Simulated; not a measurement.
# Pb4, a composed functional: a self-consistent calculation at fixed positions

Program: an electronic-structure code (development build), plane waves with its own PAW datasets. The cell is strained, with displaced atoms. It was generated, and needn't be a real material.

## Input

Lengths are in Å, energies in eV and positions fractional. Keys for the starting density, mixing and convergence are left out.

```yaml
crystal:
  lattice:
    - [-4.977415, -0.001842, -0.007406]
    - [0.007406, 0.000887, 4.974168]
    - [2.494253, 4.971799, 2.491674]
  atoms:
    - { symbol: Pb, position: [0.002753, 0.00319, 0.00684] }
    - { symbol: Pb, position: [0.506968, 0.482265, 0.019077] }
    - { symbol: Pb, position: [0.740804, 0.747918, 0.49687] }
    - { symbol: Pb, position: [0.244979, 0.260514, 0.488214] }
kpoints:
  mp_grid: { grid: [3, 3, 2], shift: [0, 0, 0] }
magnetization:
  spin_polarized: false
scf:
  occupations: { method: fermi_dirac }
hamiltonian:
  pseudopotentials: { kind: paw }
  xc: { preset: r2scan0, exx: 0.077 }
basis:
  ecutwfc: 500
```

## Result

The hybrid ran on the mesh above. Its free energy and density were then corrected to a 4×4×4 mesh, by adding the change that an r2SCAN run showed between the two meshes.

- Free energy: -47680.2259 eV per cell, -11920.0565 eV per atom (its zero depends on the PAW datasets)
- Valence electrons: 56
- k-points at the start of the run: 10
- Spin: not polarised

Electrons near each atom are the smooth valence density's integral over a sphere (radii in Å: Pb 1.40). The spheres may overlap, only waves up to 11 Å⁻¹ are summed, and the values aren't ionic charges.

| Atom | Electrons |
|---|---|
| Pb 1 | 11.97 |
| Pb 2 | 11.97 |
| Pb 3 | 11.97 |
| Pb 4 | 11.97 |

Long-wave Fourier components of the smooth valence density, as its integral over the cell times exp(-iG·r), in electrons:

| h k l | d, Å | Re | Im |
|---|---|---|---|
| 0 0 1 | 4.970 | -0.06 | -2.78 |
| 1 0 -1 | 4.452 | 0.85 | -0.52 |
| 1 0 0 | 4.449 | -0.26 | 0.26 |
| 0 1 1 | 4.449 | 0.23 | -0.55 |
| 0 1 0 | 4.448 | -0.74 | -1.31 |
| 1 -1 -1 | 3.524 | -0.01 | -0.33 |
| 1 1 0 | 3.513 | 0.00 | -0.05 |
| 1 -1 -2 | 2.876 | 28.5 | 0.91 |
| 1 -1 0 | 2.873 | 28.4 | -0.07 |
| 1 1 -1 | 2.869 | 28.3 | 0.96 |
| 1 1 1 | 2.869 | 28.4 | -0.02 |
| 1 0 -2 | 2.759 | -0.80 | -0.81 |
| 0 1 2 | 2.758 | 0.22 | 0.16 |
| 1 0 1 | 2.757 | -0.11 | 0.68 |

This state isn't known to be the ground state.
